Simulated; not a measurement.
# Si2Pt2Th, r2SCAN: a self-consistent calculation at fixed positions

Program: an electronic-structure code (development build), plane waves with its own PAW datasets. The cell is a known structure type with other elements put in, at an estimated volume, with no exact symmetry. It was generated, and needn't be a real material.

## Input

Lengths are in Å, energies in eV and positions fractional. Keys for the starting density, mixing and convergence are left out.

```yaml
crystal:
  lattice:
    - [0.05530186, 4.26809932, -0.07381079]
    - [4.19490023, 0.05530186, 0.06589122]
    - [2.04934366, 2.24656248, -4.80323053]
  atoms:
    - { symbol: Si, position: [0.378307, 0.364061, 0.256026] }
    - { symbol: Si, position: [0.615826, 0.603689, 0.746762] }
    - { symbol: Pt, position: [0.735437, 0.255529, 0.500593] }
    - { symbol: Pt, position: [0.273181, 0.762109, 0.499998] }
    - { symbol: Th, position: [0.005, 0.021666, 0.00022] }
kpoints:
  mp_grid: { grid: [5, 5, 4], shift: [0.5, 0.5, 0.5] }
magnetization:
  spin_polarized: false
scf:
  occupations: { method: fermi_dirac }
  lower_state_search: "off"
hamiltonian:
  pseudopotentials: { kind: paw }
  xc: r2scan
basis:
  ecutwfc: 500
```

## Result

- Free energy: -39601.1476 eV per cell, -7920.2295 eV per atom (its zero depends on the PAW datasets)
- Energy extrapolated to zero smearing: -39601.1092 eV per cell
- Valence electrons: 56
- k-points at the start of the run: 50
- Spin: not polarised

Electrons near each atom are the smooth valence density's integral over a sphere (radii in Å: Si 1.40, Pt 1.40, Th 1.40). The spheres may overlap, only waves up to 11 Å⁻¹ are summed, and the values aren't ionic charges.

| Atom | Electrons |
|---|---|
| Si 1 | 3.98 |
| Si 2 | 4.03 |
| Pt 3 | 17.45 |
| Pt 4 | 17.43 |
| Th 5 | 8.55 |

Long-wave Fourier components of the smooth valence density, as its integral over the cell times exp(-iG·r), in electrons:

| h k l | d, Å | Re | Im |
|---|---|---|---|
| 0 0 1 | 4.795 | -21.9 | 0.05 |
| 1 0 1 | 3.950 | 6.52 | -0.32 |
| 0 1 0 | 3.887 | 3.57 | -1.13 |
| 1 0 0 | 3.846 | -0.11 | -0.15 |
| 0 1 1 | 3.797 | 2.70 | -1.00 |
| 1 1 1 | 3.031 | -15.8 | 1.48 |
| 1 -1 0 | 2.950 | -15.8 | -0.42 |
| 1 0 2 | 2.603 | 1.53 | -0.02 |
| 0 1 -1 | 2.582 | 3.03 | -0.24 |
| 1 -1 1 | 2.567 | 20.9 | 0.78 |
| 1 1 2 | 2.564 | 20.6 | -2.06 |
| 1 1 0 | 2.560 | 20.8 | -1.93 |
| 1 0 -1 | 2.515 | 5.30 | -0.11 |
| 0 1 2 | 2.503 | 3.43 | -0.28 |

This state isn't known to be the ground state.
